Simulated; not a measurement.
# Ru4La2, a composed functional: a self-consistent calculation at fixed positions

Program: an electronic-structure code (development build), plane waves with its own PAW datasets. The cell is a known structure type with other elements put in, at an estimated volume. It was generated, and needn't be a real material.

## Input

Lengths are in Å, energies in eV and positions fractional. Keys for the starting density, mixing and convergence are left out.

```yaml
crystal:
  lattice:
    - [0.0, 3.839141, 3.839141]
    - [3.839141, 0.0, 3.839141]
    - [3.839141, 3.839141, 0.0]
  atoms:
    - { symbol: Ru, position: [0.625, 0.625, 0.625] }
    - { symbol: Ru, position: [0.125, 0.625, 0.625] }
    - { symbol: Ru, position: [0.625, 0.625, 0.125] }
    - { symbol: Ru, position: [0.625, 0.125, 0.625] }
    - { symbol: La, position: [0.0, 0.0, 0.0] }
    - { symbol: La, position: [0.25, 0.25, 0.25] }
kpoints:
  mp_grid: { grid: [4, 4, 4], shift: [0.0, 0.0, 0.0] }
magnetization:
  spin_polarized: false
scf:
  occupations: { method: fermi_dirac }
  lower_state_search: "off"
hamiltonian:
  pseudopotentials: { kind: paw }
  xc: { exchange: { slater: 0.74, pbe: 0.26 }, correlation: lda }
basis:
  ecutwfc: 420
```

## Result

- Free energy: -35486.0307 eV per cell, -5914.3385 eV per atom (its zero depends on the PAW datasets)
- Energy extrapolated to zero smearing: -35485.8770 eV per cell
- Valence electrons: 86
- k-points at the start of the run: 8
- Spin: not polarised

Electrons near each atom are the smooth valence density's integral over a sphere (radii in Å: Ru 1.40, La 1.40). The spheres may overlap, only waves up to 11 Å⁻¹ are summed, and the values aren't ionic charges.

| Atom | Electrons |
|---|---|
| Ru 1 | 15.21 |
| Ru 2 | 15.21 |
| Ru 3 | 15.21 |
| Ru 4 | 15.21 |
| La 5 | 8.42 |
| La 6 | 8.42 |

Long-wave Fourier components of the smooth valence density, as its integral over the cell times exp(-iG·r), in electrons:

| h k l | d, Å | Re | Im |
|---|---|---|---|
| 0 0 1 | 4.433 | -11.1 | 11.1 |
| 0 1 0 | 4.433 | -11.1 | 11.1 |
| 1 0 0 | 4.433 | -11.1 | 11.1 |
| 1 1 1 | 4.433 | -11.1 | -11.1 |
| 1 2 1 | 2.715 | 6.50 | 0.00 |
| 2 1 1 | 2.715 | 6.50 | 0.00 |
| 0 1 -1 | 2.715 | 6.50 | 0.00 |
| 1 0 -1 | 2.715 | 6.50 | 0.00 |
| 1 1 2 | 2.715 | 6.50 | 0.00 |
| 1 -1 0 | 2.715 | 6.50 | 0.00 |
| 0 1 2 | 2.315 | 12.5 | 12.5 |
| 0 2 1 | 2.315 | 12.5 | 12.5 |
| 1 0 2 | 2.315 | 12.5 | 12.5 |
| 1 1 -1 | 2.315 | 12.5 | -12.5 |

This state isn't known to be the ground state.
